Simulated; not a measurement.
# Ni2C3Tm2, PBE: a self-consistent calculation at fixed positions

Program: an electronic-structure code (development build), plane waves with its own PAW datasets. The cell is a known structure type with other elements put in, then strained and with its atoms displaced. It was generated, and needn't be a real material.

## Input

Lengths are in Å, energies in eV and positions fractional. Keys for the starting density, mixing and convergence are left out.

```yaml
crystal:
  lattice:
    - [0.001472, 3.078942, -0.002894]
    - [5.445669, -1.5369, -0.025822]
    - [1.952761, 0.005504, -4.915752]
  atoms:
    - { symbol: Ni, position: [0.150962, 0.320218, 0.666621] }
    - { symbol: Ni, position: [0.819776, 0.707816, 0.32683] }
    - { symbol: C, position: [0.01502, 0.999317, 0.992635] }
    - { symbol: Tm, position: [0.400746, 0.791842, 0.8218] }
    - { symbol: Tm, position: [0.590112, 0.204524, 0.162648] }
    - { symbol: C, position: [0.730574, 0.483658, 0.751658] }
    - { symbol: C, position: [0.269737, 0.498341, 0.269117] }
kpoints:
  mp_grid: { grid: [6, 4, 4], shift: [0.0, 0.5, 0.0] }
magnetization:
  spin_polarized: false
scf:
  occupations: { method: fermi_dirac }
  lower_state_search: "off"
hamiltonian:
  pseudopotentials: { kind: paw }
  xc: pbe
basis:
  ecutwfc: 420
```

## Result

- Free energy: -38253.3327 eV per cell, -5464.7618 eV per atom (its zero depends on the PAW datasets)
- Energy extrapolated to zero smearing: -38253.0532 eV per cell
- Valence electrons: 94
- k-points at the start of the run: 48
- Spin: not polarised

Electrons near each atom are the smooth valence density's integral over a sphere (radii in Å: Ni 1.38, C 1.06, Tm 1.40). The spheres may overlap, only waves up to 11 Å⁻¹ are summed, and the values aren't ionic charges.

| Atom | Electrons |
|---|---|
| Ni 1 | 18.55 |
| Ni 2 | 18.35 |
| C 3 | 3.98 |
| Tm 4 | 21.31 |
| Tm 5 | 21.40 |
| C 6 | 3.88 |
| C 7 | 3.79 |

Long-wave Fourier components of the smooth valence density, as its integral over the cell times exp(-iG·r), in electrons:

| h k l | d, Å | Re | Im |
|---|---|---|---|
| 0 1 0 | 5.052 | -3.76 | 0.74 |
| 0 0 1 | 4.906 | 6.34 | 0.77 |
| 0 1 1 | 4.447 | 7.66 | -3.58 |
| 0 1 -1 | 3.003 | 15.5 | 0.69 |
| 1 0 0 | 2.945 | -10.5 | 0.31 |
| 1 -1 0 | 2.945 | -4.27 | 2.38 |
| 0 2 1 | 2.692 | -28.9 | -0.93 |
| 1 0 1 | 2.659 | 13.7 | 1.84 |
| 1 -1 -1 | 2.654 | 13.0 | 0.97 |
| 0 1 2 | 2.626 | -36.9 | -2.41 |
| 0 2 0 | 2.526 | -36.8 | 3.21 |
| 0 0 2 | 2.453 | -29.5 | -1.32 |
| 1 -1 1 | 2.413 | -43.2 | -6.96 |
| 1 0 -1 | 2.410 | -42.9 | -1.25 |

This state isn't known to be the ground state.
